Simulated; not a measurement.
# Cs2MoCl6, PBE: a self-consistent calculation at fixed positions

Program: an electronic-structure code (development build), plane waves with its own PAW datasets. The cell is strained, with displaced atoms. It was generated, and needn't be a real material.

## Input

Lengths are in Å, energies in eV and positions fractional. Keys for the starting density, mixing and convergence are left out.

```yaml
crystal:
  lattice:
    - [-0.049307, 5.272448, 5.172633]
    - [5.207951, 0.019939, 5.103387]
    - [5.179551, 5.174802, 0.048339]
  atoms:
    - { symbol: Cs, position: [0.242099, 0.270393, 0.248638] }
    - { symbol: Cs, position: [0.739089, 0.764145, 0.735178] }
    - { symbol: Mo, position: [0.022157, 0.96012, 0.04118] }
    - { symbol: Cl, position: [0.241851, 0.735965, 0.250158] }
    - { symbol: Cl, position: [0.267496, 0.753494, 0.740456] }
    - { symbol: Cl, position: [0.795293, 0.201317, 0.804395] }
    - { symbol: Cl, position: [0.750506, 0.2516, 0.236569] }
    - { symbol: Cl, position: [0.237927, 0.141449, 0.792456] }
    - { symbol: Cl, position: [0.789626, 0.776806, 0.23602] }
kpoints:
  mp_grid: { grid: [3, 3, 3], shift: [0.5, 0.5, 0.5] }
magnetization:
  spin_polarized: false
scf:
  occupations: { method: fermi_dirac }
  lower_state_search: "off"
hamiltonian:
  pseudopotentials: { kind: paw }
  xc: pbe
basis:
  ecutwfc: 420
```

## Result

- Free energy: -22785.3321 eV per cell, -2531.7036 eV per atom (its zero depends on the PAW datasets)
- Energy extrapolated to zero smearing: -22785.1645 eV per cell
- Valence electrons: 74
- k-points at the start of the run: 14
- Spin: not polarised

Electrons near each atom are the smooth valence density's integral over a sphere (radii in Å: Cs 1.40, Mo 1.40, Cl 1.28). The spheres may overlap, only waves up to 11 Å⁻¹ are summed, and the values aren't ionic charges.

| Atom | Electrons |
|---|---|
| Cs 1 | 6.69 |
| Cs 2 | 6.69 |
| Mo 3 | 13.11 |
| Cl 4 | 6.32 |
| Cl 5 | 6.19 |
| Cl 6 | 6.26 |
| Cl 7 | 6.19 |
| Cl 8 | 6.47 |
| Cl 9 | 6.38 |

Long-wave Fourier components of the smooth valence density, as the integral over the cell of the density times exp(-iG·r), in electrons:

| h k l | d, Å | Re | Im |
|---|---|---|---|
| 1 0 0 | 6.066 | 14.7 | -1.91 |
| 1 1 1 | 5.991 | 20.7 | -1.45 |
| 0 1 0 | 5.958 | 17.0 | 4.36 |
| 0 0 1 | 5.916 | 14.9 | -3.41 |
| 0 1 1 | 5.218 | 9.69 | 2.04 |
| 1 0 1 | 5.212 | 10.4 | -4.38 |
| 1 1 0 | 5.113 | 12.5 | 0.34 |
| 1 -1 0 | 3.715 | 7.66 | -1.91 |
| 2 1 1 | 3.692 | 10.5 | -0.82 |
| 1 1 2 | 3.661 | 8.41 | -1.77 |
| 1 0 -1 | 3.659 | 9.03 | 2.76 |
| 1 2 1 | 3.645 | 11.5 | -0.82 |
| 0 1 -1 | 3.609 | 10.1 | -3.16 |
| 2 0 1 | 3.172 | 4.05 | -2.88 |

This state isn't known to be the ground state.
